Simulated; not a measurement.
# Na2V2F4O4, PBE: a self-consistent calculation at fixed positions

Program: an electronic-structure code (development build), plane waves with its own PAW datasets. The cell is strained, with displaced atoms. It was generated, and needn't be a real material.

## Input

Lengths are in Å, energies in eV and positions fractional. Keys for the starting density, mixing and convergence are left out.

```yaml
crystal:
  lattice:
    - [6.64299281, -0.13927474, 0.03250037]
    - [-0.07813663, 3.68459488, -0.0115384]
    - [-2.56476046, 0.03272754, 6.59494568]
  atoms:
    - { symbol: Na, position: [0.63907711, 0.72634902, 0.21340069] }
    - { symbol: Na, position: [0.35809909, 0.23764947, 0.79155303] }
    - { symbol: V, position: [0.15160272, 0.24382798, 0.2277147], spin: 2.0 }
    - { symbol: V, position: [0.8652003, 0.75017183, 0.78823788], spin: 2.0 }
    - { symbol: F, position: [0.6366067, 0.75108588, 0.88390668] }
    - { symbol: F, position: [0.37799021, 0.23387186, 0.12500885] }
    - { symbol: F, position: [0.12701713, 0.7197493, 0.75133433] }
    - { symbol: F, position: [0.87544681, 0.22433513, 0.25095749] }
    - { symbol: O, position: [0.90262654, 0.24039688, 0.862255] }
    - { symbol: O, position: [0.10405024, 0.73806703, 0.14070619] }
    - { symbol: O, position: [0.72261371, 0.77698527, 0.55990555] }
    - { symbol: O, position: [0.29416686, 0.25075031, 0.45025426] }
kpoints:
  mp_grid: { grid: [3, 5, 3], shift: [0.0, 0.5, 0.5] }
magnetization:
  spin_polarized: true
scf:
  occupations: { method: fermi_dirac }
hamiltonian:
  pseudopotentials: { kind: paw }
  xc: pbe
basis:
  ecutwfc: 420
```

## Result

- Free energy: -14310.5297 eV per cell, -1192.5441 eV per atom (its zero depends on the PAW datasets)
- Energy extrapolated to zero smearing: -14310.5296 eV per cell
- Valence electrons: 96
- k-points at the start of the run: 23
- Spin: collinear, with every site's spin moment under 0.01 μB

Electrons near each atom are the smooth valence density's integral over a sphere (radii in Å: Na 1.40, V 1.40, F 0.96, O 0.95). The spheres may overlap, only waves up to 11 Å⁻¹ are summed, and the values aren't ionic charges.

| Atom | Electrons |
|---|---|
| Na 1 | 8.31 |
| Na 2 | 8.31 |
| V 3 | 14.30 |
| V 4 | 14.33 |
| F 5 | 6.73 |
| F 6 | 6.73 |
| F 7 | 6.73 |
| F 8 | 6.70 |
| O 9 | 5.67 |
| O 10 | 5.65 |
| O 11 | 5.76 |
| O 12 | 5.83 |

Long-wave Fourier components of the smooth valence density, as its integral over the cell times exp(-iG·r), in electrons:

| h k l | d, Å | Re | Im |
|---|---|---|---|
| 0 0 1 | 6.607 | 14.7 | -0.27 |
| 1 0 0 | 6.199 | 10.6 | -0.49 |
| 1 0 -1 | 5.638 | 12.5 | -0.67 |
| 1 0 1 | 3.881 | -7.65 | 2.04 |
| 0 1 0 | 3.682 | 1.09 | -0.12 |
| 1 0 -2 | 3.477 | -6.01 | -0.19 |
| 0 0 2 | 3.304 | -33.4 | 1.67 |
| 2 0 -1 | 3.296 | 23.7 | -0.60 |
| 1 -1 0 | 3.225 | 27.3 | -0.49 |
| 0 1 -1 | 3.225 | 18.0 | 1.41 |
| 0 1 1 | 3.208 | -18.7 | 0.63 |
| 1 -1 -1 | 3.130 | -14.3 | 0.62 |
| 1 1 0 | 3.110 | -27.2 | 2.01 |
| 2 0 0 | 3.099 | -12.6 | 1.15 |

This state isn't known to be the ground state.
